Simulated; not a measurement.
# CaPd5, a composed functional: a self-consistent calculation at fixed positions

Program: an electronic-structure code (development build), plane waves with its own PAW datasets. The cell is strained, with displaced atoms. It was generated, and needn't be a real material.

## Input

Lengths are in Å, energies in eV and positions fractional. Keys for the starting density, mixing and convergence are left out.

```yaml
crystal:
  lattice:
    - [2.537815, 4.516937, -0.046486]
    - [-2.556089, 4.527488, 0.071253]
    - [-0.096625, 0.011735, 4.219847]
  atoms:
    - { symbol: Ca, position: [0.995934, 0.012056, 0.003521] }
    - { symbol: Pd, position: [0.512506, 0.485942, 0.496005] }
    - { symbol: Pd, position: [0.507499, 0.993445, 0.502811] }
    - { symbol: Pd, position: [0.008231, 0.485124, 0.484551] }
    - { symbol: Pd, position: [0.336807, 0.352067, 0.005687] }
    - { symbol: Pd, position: [0.669417, 0.643771, 0.0091] }
kpoints:
  mp_grid: { grid: [2, 2, 3], shift: [0, 0, 0] }
magnetization:
  spin_polarized: false
scf:
  occupations: { method: fermi_dirac }
hamiltonian:
  pseudopotentials: { kind: paw }
  xc:
    exchange: hjs_pbesol
    correlation: pbesol
    exx: { coeff: 0.159, omega: 0.3 }
basis:
  ecutwfc: 420
```

## Result

The hybrid ran on the mesh above. Its free energy and density were then corrected to a 4×4×4 mesh, by adding the change that a PBEsol run showed between the two meshes.

- Free energy: -36398.4951 eV per cell, -6066.4159 eV per atom (its zero depends on the PAW datasets)
- Valence electrons: 100
- k-points at the start of the run: 8
- Spin: not polarised

Electrons near each atom are the smooth valence density's integral over a sphere (radii in Å: Ca 1.40, Pd 1.40). The spheres may overlap, only waves up to 11 Å⁻¹ are summed, and the values aren't ionic charges.

| Atom | Electrons |
|---|---|
| Ca 1 | 8.50 |
| Pd 2 | 17.69 |
| Pd 3 | 17.58 |
| Pd 4 | 17.66 |
| Pd 5 | 17.61 |
| Pd 6 | 17.62 |

Long-wave Fourier components of the smooth valence density, as its integral over the cell times exp(-iG·r), in electrons:

| h k l | d, Å | Re | Im |
|---|---|---|---|
| 1 1 0 | 4.522 | -18.5 | -0.69 |
| 0 1 0 | 4.443 | -25.0 | -2.85 |
| 1 0 0 | 4.428 | -21.9 | 1.56 |
| 0 0 1 | 4.216 | -7.05 | -2.98 |
| 0 1 1 | 3.126 | 3.01 | 3.26 |
| 1 0 -1 | 3.112 | 5.54 | 0.13 |
| 1 1 1 | 3.092 | 8.21 | 1.03 |
| 1 1 -1 | 3.076 | 8.74 | -0.85 |
| 1 0 1 | 2.998 | 5.72 | -1.12 |
| 0 1 -1 | 2.995 | 2.80 | -1.15 |
| 1 2 0 | 2.598 | 14.2 | -0.47 |
| 2 1 0 | 2.590 | 14.8 | -0.38 |
| 1 -1 0 | 2.545 | 14.4 | 0.51 |
| 2 2 0 | 2.261 | 17.9 | 0.54 |

This state isn't known to be the ground state.
